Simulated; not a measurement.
# Pr2Si4Au4Fe2F6, PBE: a self-consistent calculation at fixed positions

Program: an electronic-structure code (development build), plane waves with its own PAW datasets. The cell is a stack of two films. It was generated, and needn't be a real material.

## Input

Lengths are in Å, energies in eV and positions fractional. Keys for the starting density, mixing and convergence are left out.

```yaml
crystal:
  lattice:
    - [4.637888, 0.000286, -0.006657]
    - [2.318623, -5.258405, -0.001106]
    - [-0.01798, -0.005367, 12.594151]
  atoms:
    - { symbol: Pr, position: [0.950358, 0.775782, 0.309005] }
    - { symbol: Pr, position: [0.781456, 0.119387, 0.608998] }
    - { symbol: Si, position: [0.444436, 0.839933, 0.089901] }
    - { symbol: Si, position: [0.260579, 0.133794, 0.410692] }
    - { symbol: Si, position: [0.606551, 0.474522, 0.144482] }
    - { symbol: Si, position: [0.416265, 0.816231, 0.491544] }
    - { symbol: Au, position: [0.768531, 0.062156, 0.029666] }
    - { symbol: Au, position: [0.611796, 0.406228, 0.385893] }
    - { symbol: Au, position: [0.1992, 0.212192, 0.210272] }
    - { symbol: Au, position: [0.090904, 0.495179, 0.540595] }
    - { symbol: Fe, position: [0.576533, 0.840089, 0.734176] }
    - { symbol: Fe, position: [0.957083, 0.211118, 0.902664] }
    - { symbol: F, position: [0.70546, 0.985426, 0.854794] }
    - { symbol: F, position: [0.150279, 0.09398, 0.775136] }
    - { symbol: F, position: [0.232457, 0.894605, 0.960026] }
    - { symbol: F, position: [0.104307, 0.449648, 0.924891] }
    - { symbol: F, position: [0.065067, 0.596631, 0.717777] }
    - { symbol: F, position: [0.621804, 0.557303, 0.84259] }
kpoints:
  mp_grid: { grid: [4, 4, 2], shift: [0.0, 0.5, 0.0] }
magnetization:
  spin_polarized: false
scf:
  occupations: { method: fermi_dirac }
  lower_state_search: "off"
hamiltonian:
  pseudopotentials: { kind: paw }
  xc: pbe
basis:
  ecutwfc: 420
```

## Result

- Free energy: -82814.7603 eV per cell, -4600.8200 eV per atom (its zero depends on the PAW datasets)
- Energy extrapolated to zero smearing: -82814.1697 eV per cell
- Valence electrons: 192
- k-points at the start of the run: 16
- Spin: not polarised

Electrons near each atom are the smooth valence density's integral over a sphere (radii in Å: Pr 1.40, Si 1.40, Au 1.40, Fe 1.40, F 0.96). The spheres may overlap, only waves up to 11 Å⁻¹ are summed, and the values aren't ionic charges.

| Atom | Electrons |
|---|---|
| Pr 1 | 10.34 |
| Pr 2 | 10.40 |
| Si 3 | 3.88 |
| Si 4 | 3.79 |
| Si 5 | 3.40 |
| Si 6 | 3.67 |
| Au 7 | 18.10 |
| Au 8 | 17.91 |
| Au 9 | 17.88 |
| Au 10 | 17.86 |
| Fe 11 | 15.59 |
| Fe 12 | 16.81 |
| F 13 | 6.69 |
| F 14 | 6.73 |
| F 15 | 6.77 |
| F 16 | 6.66 |
| F 17 | 6.61 |
| F 18 | 6.64 |

Long-wave Fourier components of the smooth valence density, as its integral over the cell times exp(-iG·r), in electrons:

| h k l | d, Å | Re | Im |
|---|---|---|---|
| 0 0 1 | 12.594 | 7.41 | 14.7 |
| 0 0 2 | 6.297 | 0.85 | 20.1 |
| 0 1 0 | 5.258 | 9.34 | -22.7 |
| 0 1 1 | 4.854 | 19.3 | -0.85 |
| 0 1 -1 | 4.851 | 50.8 | -19.3 |
| 1 0 0 | 4.244 | 20.8 | 12.5 |
| 1 1 0 | 4.243 | -7.38 | -3.67 |
| 0 0 3 | 4.198 | 1.42 | 9.65 |
| 0 1 2 | 4.038 | -2.18 | -23.9 |
| 0 1 -2 | 4.035 | -11.3 | -2.38 |
| 1 0 -1 | 4.025 | 18.3 | 1.89 |
| 1 1 -1 | 4.024 | 0.59 | -4.45 |
| 1 1 1 | 4.019 | 16.1 | -22.3 |
| 1 0 1 | 4.018 | -4.10 | 9.96 |

This state isn't known to be the ground state.
